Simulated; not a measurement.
# Br2Li2O4H8, PBE: a self-consistent calculation at fixed positions

Program: an electronic-structure code (development build), plane waves with its own PAW datasets. The cell comes from a database entry, at a slightly scaled volume.

## Input

Lengths are in Å, energies in eV and positions fractional. Keys for the starting density, mixing and convergence are left out.

```yaml
crystal:
  lattice:
    - [5.347411, 0.0, 0.0]
    - [2.669599, 5.876109, 0.0]
    - [0.894585, 2.739568, 5.785084]
  atoms:
    - { symbol: Br, position: [0.25544, 0.12204, 0.23322] }
    - { symbol: Br, position: [0.74456, 0.87796, 0.76678] }
    - { symbol: Li, position: [0.309, 0.378, 0.483] }
    - { symbol: Li, position: [0.691, 0.622, 0.517] }
    - { symbol: O, position: [0.9858, 0.7182, 0.2951] }
    - { symbol: O, position: [0.0142, 0.2818, 0.7049] }
    - { symbol: O, position: [0.6131, 0.4807, 0.2914] }
    - { symbol: O, position: [0.3869, 0.5193, 0.7086] }
    - { symbol: H, position: [0.978946, 0.862133, 0.315071] }
    - { symbol: H, position: [0.021054, 0.137867, 0.684929] }
    - { symbol: H, position: [0.808113, 0.371732, 0.301509] }
    - { symbol: H, position: [0.191887, 0.628268, 0.698491] }
    - { symbol: H, position: [0.58352, 0.622471, 0.138905] }
    - { symbol: H, position: [0.41648, 0.377529, 0.861095] }
    - { symbol: H, position: [0.967163, 0.779301, 0.127484] }
    - { symbol: H, position: [0.032837, 0.220699, 0.872516] }
kpoints:
  mp_grid: { grid: [4, 4, 3], shift: [0.0, 0.0, 0.0] }
magnetization:
  spin_polarized: false
scf:
  occupations: { method: fermi_dirac }
  lower_state_search: "off"
hamiltonian:
  pseudopotentials: { kind: paw }
  xc: pbe
basis:
  ecutwfc: 420
```

## Result

- Free energy: -8381.1877 eV per cell, -523.8242 eV per atom (its zero depends on the PAW datasets)
- Energy extrapolated to zero smearing: -8381.1877 eV per cell
- Valence electrons: 52
- k-points at the start of the run: 26
- Spin: not polarised

Electrons near each atom are the smooth valence density's integral over a sphere (radii in Å: Br 1.40, Li 1.40, O 0.95, H 0.66). The spheres may overlap, only waves up to 11 Å⁻¹ are summed, and the values aren't ionic charges.

| Atom | Electrons |
|---|---|
| Br 1 | 6.10 |
| Br 2 | 6.10 |
| Li 3 | 2.99 |
| Li 4 | 2.99 |
| O 5 | 6.00 |
| O 6 | 6.00 |
| O 7 | 6.00 |
| O 8 | 6.00 |
| H 9 | 1.02 |
| H 10 | 1.02 |
| H 11 | 1.02 |
| H 12 | 1.02 |
| H 13 | 1.02 |
| H 14 | 1.02 |
| H 15 | 1.02 |
| H 16 | 1.02 |

Long-wave Fourier components of the smooth valence density, as its integral over the cell times exp(-iG·r), in electrons:

| h k l | d, Å | Re | Im |
|---|---|---|---|
| 0 0 1 | 5.785 | -8.80 | 0.00 |
| 0 1 0 | 5.311 | -9.83 | 0.00 |
| 0 1 1 | 5.166 | 10.3 | 0.00 |
| 1 0 0 | 4.861 | 2.54 | 0.00 |
| 1 1 0 | 4.611 | -1.26 | 0.00 |
| 1 1 1 | 4.345 | -2.90 | 0.00 |
| 1 0 -1 | 3.827 | -0.36 | 0.00 |
| 1 0 1 | 3.625 | 1.03 | 0.00 |
| 0 1 -1 | 3.276 | 1.61 | 0.00 |
| 0 1 2 | 3.174 | -0.55 | 0.00 |
| 1 2 1 | 3.151 | 1.97 | 0.00 |
| 1 -1 -1 | 3.062 | 17.7 | 0.00 |
| 1 -1 0 | 3.036 | 13.7 | 0.00 |
| 0 2 1 | 2.936 | -5.67 | 0.00 |

This state isn't known to be the ground state.
